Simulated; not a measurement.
# MoSr2O6Ni, LDA with spin-orbit coupling: a self-consistent calculation at fixed positions

Program: an electronic-structure code (development build), plane waves with its own PAW datasets. The cell is a known structure type with other elements put in, at an estimated volume. It was generated, and needn't be a real material.

## Input

Lengths are in Å, energies in eV and positions fractional. Keys for the starting density, mixing and convergence are left out.

```yaml
crystal:
  lattice:
    - [0.0, 3.929978, 3.929978]
    - [3.929978, 0.0, 3.929978]
    - [3.929978, 3.929978, 0.0]
  atoms:
    - { symbol: Mo, position: [0.0, 0.0, 0.0] }
    - { symbol: Sr, position: [0.25, 0.25, 0.25] }
    - { symbol: Sr, position: [0.75, 0.75, 0.75] }
    - { symbol: O, position: [0.75, 0.25, 0.25] }
    - { symbol: O, position: [0.25, 0.75, 0.25] }
    - { symbol: O, position: [0.25, 0.75, 0.75] }
    - { symbol: O, position: [0.75, 0.25, 0.75] }
    - { symbol: O, position: [0.25, 0.25, 0.75] }
    - { symbol: O, position: [0.75, 0.75, 0.25] }
    - { symbol: Ni, position: [0.5, 0.5, 0.5] }
kpoints:
  mp_grid: { grid: [4, 4, 4], shift: [0.0, 0.0, 0.0] }
magnetization:
  noncollinear: true
  spin_orbit: true
scf:
  occupations: { method: fermi_dirac, width: 0.0247 }
hamiltonian:
  pseudopotentials: { kind: paw_fr }
  xc: lda
basis:
  ecutwfc: 420
```

## Result

- Free energy: -20846.3290 eV per cell, -2084.6329 eV per atom (its zero depends on the PAW datasets)
- Energy extrapolated to zero smearing: -20846.3198 eV per cell
- Valence electrons: 88
- k-points at the start of the run: 8
- Spin: spinor wavefunctions, with every site's spin moment under 0.01 μB

Electrons near each atom are the smooth valence density's integral over a sphere (radii in Å: Mo 1.40, Sr 1.40, O 0.95, Ni 1.38). The spheres may overlap, only waves up to 11 Å⁻¹ are summed, and the values aren't ionic charges.

| Atom | Electrons |
|---|---|
| Mo 1 | 13.44 |
| Sr 2 | 8.03 |
| Sr 3 | 8.03 |
| O 4 | 5.67 |
| O 5 | 5.67 |
| O 6 | 5.67 |
| O 7 | 5.67 |
| O 8 | 5.67 |
| O 9 | 5.67 |
| Ni 10 | 18.35 |

Long-wave Fourier components of the smooth valence density, as its integral over the cell times exp(-iG·r), in electrons:

| h k l | d, Å | Re | Im |
|---|---|---|---|
| 0 0 1 | 4.538 | -5.33 | 0.00 |
| 0 1 0 | 4.538 | -5.33 | 0.00 |
| 1 0 0 | 4.538 | -5.33 | 0.00 |
| 1 1 1 | 4.538 | -5.33 | 0.00 |
| 0 1 1 | 3.930 | 22.4 | 0.00 |
| 1 0 1 | 3.930 | 22.4 | 0.00 |
| 1 1 0 | 3.930 | 22.4 | 0.00 |
| 0 1 -1 | 2.779 | 19.8 | 0.00 |
| 1 0 -1 | 2.779 | 19.8 | 0.00 |
| 1 1 2 | 2.779 | 19.8 | 0.00 |
| 1 2 1 | 2.779 | 19.8 | 0.00 |
| 1 -1 0 | 2.779 | 19.8 | 0.00 |
| 2 1 1 | 2.779 | 19.8 | 0.00 |
| 0 1 2 | 2.370 | -6.21 | 0.00 |

A later search on this cell and these settings reached a lower state, so the state above isn't the ground state.
